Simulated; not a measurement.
# Ni2PrTl2, LDA: a self-consistent calculation at fixed positions

Program: an electronic-structure code (development build), plane waves with its own PAW datasets. The cell is a known structure type with other elements put in, at an estimated volume. It was generated, and needn't be a real material.

## Input

Lengths are in Å, energies in eV and positions fractional. Keys for the starting density, mixing and convergence are left out.

```yaml
crystal:
  lattice:
    - [0.0, 4.49767965, 0.0]
    - [4.49767965, 0.0, 0.0]
    - [2.24884032, 2.24884032, -5.28685769]
  atoms:
    - { symbol: Ni, position: [0.75, 0.25, 0.5] }
    - { symbol: Ni, position: [0.25, 0.75, 0.5] }
    - { symbol: Pr, position: [0.0, 0.0, 0.0] }
    - { symbol: Tl, position: [0.375, 0.375, 0.25] }
    - { symbol: Tl, position: [0.625, 0.625, 0.75] }
kpoints:
  mp_grid: { grid: [4, 4, 4], shift: [0.0, 0.0, 0.0] }
magnetization:
  spin_polarized: false
scf:
  occupations: { method: tetrahedron }
  lower_state_search: "off"
hamiltonian:
  pseudopotentials: { kind: paw }
  xc: lda
basis:
  ecutwfc: 420
```

## Result

- Free energy: -40590.8747 eV per cell, -8118.1749 eV per atom (its zero depends on the PAW datasets)
- Valence electrons: 75
- k-points at the start of the run: 13
- Spin: not polarised

Electrons near each atom are the smooth valence density's integral over a sphere (radii in Å: Ni 1.38, Pr 1.40, Tl 1.40). The spheres may overlap, only waves up to 11 Å⁻¹ are summed, and the values aren't ionic charges.

| Atom | Electrons |
|---|---|
| Ni 1 | 17.53 |
| Ni 2 | 17.53 |
| Pr 3 | 10.25 |
| Tl 4 | 11.59 |
| Tl 5 | 11.59 |

Long-wave Fourier components of the smooth valence density, as its integral over the cell times exp(-iG·r), in electrons:

| h k l | d, Å | Re | Im |
|---|---|---|---|
| 0 0 1 | 5.287 | -23.2 | 0.00 |
| 0 1 1 | 4.139 | -4.91 | 0.00 |
| 1 0 1 | 4.139 | -4.91 | 0.00 |
| 0 1 0 | 4.139 | -4.91 | 0.00 |
| 1 0 0 | 4.139 | -4.91 | 0.00 |
| 1 1 1 | 3.180 | -7.38 | 0.00 |
| 1 -1 0 | 3.180 | -7.38 | 0.00 |
| 0 1 2 | 2.774 | 13.8 | 0.00 |
| 0 1 -1 | 2.774 | 13.8 | 0.00 |
| 1 0 2 | 2.774 | 13.8 | 0.00 |
| 1 0 -1 | 2.774 | 13.8 | 0.00 |
| 1 1 0 | 2.725 | 30.7 | 0.00 |
| 1 1 2 | 2.725 | 30.7 | 0.00 |
| 1 -1 1 | 2.725 | 30.7 | 0.00 |

This state isn't known to be the ground state.
